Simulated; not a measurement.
# Ir4B2, PBEsol: a self-consistent calculation at fixed positions

Program: an electronic-structure code (development build), plane waves with its own PAW datasets. The cell is a known structure type with other elements put in, then strained and with its atoms displaced. It was generated, and needn't be a real material.

## Input

Lengths are in Å, energies in eV and positions fractional. Keys for the starting density, mixing and convergence are left out.

```yaml
crystal:
  lattice:
    - [4.716567, -0.020242, -0.015255]
    - [-0.02212, 5.115335, -0.002347]
    - [-0.01011, -0.001424, 3.073056]
  atoms:
    - { symbol: Ir, position: [0.23787, 0.300419, 0.841971] }
    - { symbol: Ir, position: [0.71058, 0.649375, 0.046602] }
    - { symbol: Ir, position: [0.746247, 0.191862, 0.47947] }
    - { symbol: Ir, position: [0.232831, 0.859174, 0.506114] }
    - { symbol: B, position: [0.048773, 0.048507, 0.072885] }
    - { symbol: B, position: [0.508233, 0.495441, 0.490809] }
kpoints:
  mp_grid: { grid: [4, 4, 6], shift: [0.0, 0.5, 0.0] }
magnetization:
  spin_polarized: false
scf:
  occupations: { method: cold, width: 0.0516 }
  lower_state_search: "off"
hamiltonian:
  pseudopotentials: { kind: paw }
  xc: pbesol
basis:
  ecutwfc: 420
```

## Result

- Free energy: -47496.5994 eV per cell, -7916.0999 eV per atom (its zero depends on the PAW datasets)
- Energy extrapolated to zero smearing: -47496.5997 eV per cell
- Valence electrons: 74
- k-points at the start of the run: 48
- Spin: not polarised

Electrons near each atom are the smooth valence density's integral over a sphere (radii in Å: Ir 1.40, B 1.15). The spheres may overlap, only waves up to 11 Å⁻¹ are summed, and the values aren't ionic charges.

| Atom | Electrons |
|---|---|
| Ir 1 | 16.73 |
| Ir 2 | 16.27 |
| Ir 3 | 16.36 |
| Ir 4 | 16.38 |
| B 5 | 4.48 |
| B 6 | 4.21 |

Long-wave Fourier components of the smooth valence density, as its integral over the cell times exp(-iG·r), in electrons:

| h k l | d, Å | Re | Im |
|---|---|---|---|
| 0 1 0 | 5.115 | 1.13 | -5.00 |
| 1 0 0 | 4.716 | -1.24 | -0.84 |
| 1 -1 0 | 3.482 | 5.70 | -4.41 |
| 1 1 0 | 3.453 | 4.76 | -9.01 |
| 0 0 1 | 3.073 | -5.12 | 3.86 |
| 0 1 -1 | 2.635 | -20.2 | 4.61 |
| 0 1 1 | 2.633 | -5.24 | 1.82 |
| 1 0 -1 | 2.582 | -11.1 | 2.08 |
| 1 0 1 | 2.567 | 10.2 | 3.59 |
| 0 2 0 | 2.558 | -15.0 | -0.99 |
| 2 0 0 | 2.358 | -26.9 | -7.45 |
| 1 -1 -1 | 2.309 | 24.3 | -2.10 |
| 1 1 -1 | 2.302 | -18.2 | 1.95 |
| 1 -1 1 | 2.299 | 19.0 | 5.62 |

This state isn't known to be the ground state.
